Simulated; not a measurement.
# Mo2Pt2Rb2, revPBE: a self-consistent calculation at fixed positions

Program: an electronic-structure code (development build), plane waves with its own PAW datasets. The cell is a known structure type with other elements put in, at an estimated volume. It was generated, and needn't be a real material.

## Input

Lengths are in Å, energies in eV and positions fractional. Keys for the starting density, mixing and convergence are left out.

```yaml
crystal:
  lattice:
    - [5.420771, 0.0, 0.0]
    - [0.0, 4.637243, 0.0]
    - [0.0, 0.0, 6.579625]
  atoms:
    - { symbol: Mo, position: [0.25, 0.0, 0.2965] }
    - { symbol: Mo, position: [0.75, 0.0, 0.7035] }
    - { symbol: Pt, position: [0.0, 0.0, 0.0] }
    - { symbol: Pt, position: [0.5, 0.0, 0.0] }
    - { symbol: Rb, position: [0.25, 0.5, 0.7073] }
    - { symbol: Rb, position: [0.75, 0.5, 0.2927] }
kpoints:
  mp_grid: { grid: [4, 4, 3], shift: [0.5, 0.5, 0.5] }
magnetization:
  spin_polarized: false
scf:
  occupations: { method: cold, width: 0.0976 }
  lower_state_search: "off"
hamiltonian:
  pseudopotentials: { kind: paw }
  xc: revpbe
basis:
  ecutwfc: 420
```

## Result

- Free energy: -41523.5252 eV per cell, -6920.5875 eV per atom (its zero depends on the PAW datasets)
- Energy extrapolated to zero smearing: -41523.5268 eV per cell
- Valence electrons: 82
- k-points at the start of the run: 8
- Spin: not polarised

Electrons near each atom are the smooth valence density's integral over a sphere (radii in Å: Mo 1.40, Pt 1.40, Rb 1.40). The spheres may overlap, only waves up to 11 Å⁻¹ are summed, and the values aren't ionic charges.

| Atom | Electrons |
|---|---|
| Mo 1 | 12.68 |
| Mo 2 | 12.68 |
| Pt 3 | 17.22 |
| Pt 4 | 17.22 |
| Rb 5 | 7.54 |
| Rb 6 | 7.54 |

Long-wave Fourier components of the smooth valence density, as its integral over the cell times exp(-iG·r), in electrons:

| h k l | d, Å | Re | Im |
|---|---|---|---|
| 0 0 1 | 6.580 | 21.4 | 0.00 |
| 0 1 0 | 4.637 | 37.6 | 0.00 |
| 1 0 1 | 4.184 | -8.05 | 0.00 |
| 1 0 -1 | 4.184 | 8.05 | 0.00 |
| 0 1 1 | 3.790 | 23.4 | 0.00 |
| 0 1 -1 | 3.790 | 23.4 | 0.00 |
| 0 0 2 | 3.290 | 1.27 | 0.00 |
| 1 1 1 | 3.106 | -23.6 | 0.00 |
| 1 1 -1 | 3.106 | 23.6 | 0.00 |
| 1 -1 1 | 3.106 | -23.6 | 0.00 |
| 1 -1 -1 | 3.106 | 23.6 | 0.00 |
| 1 0 2 | 2.812 | 3.86 | 0.00 |
| 1 0 -2 | 2.812 | -3.86 | 0.00 |
| 2 0 0 | 2.710 | -1.33 | 0.00 |

This state isn't known to be the ground state.
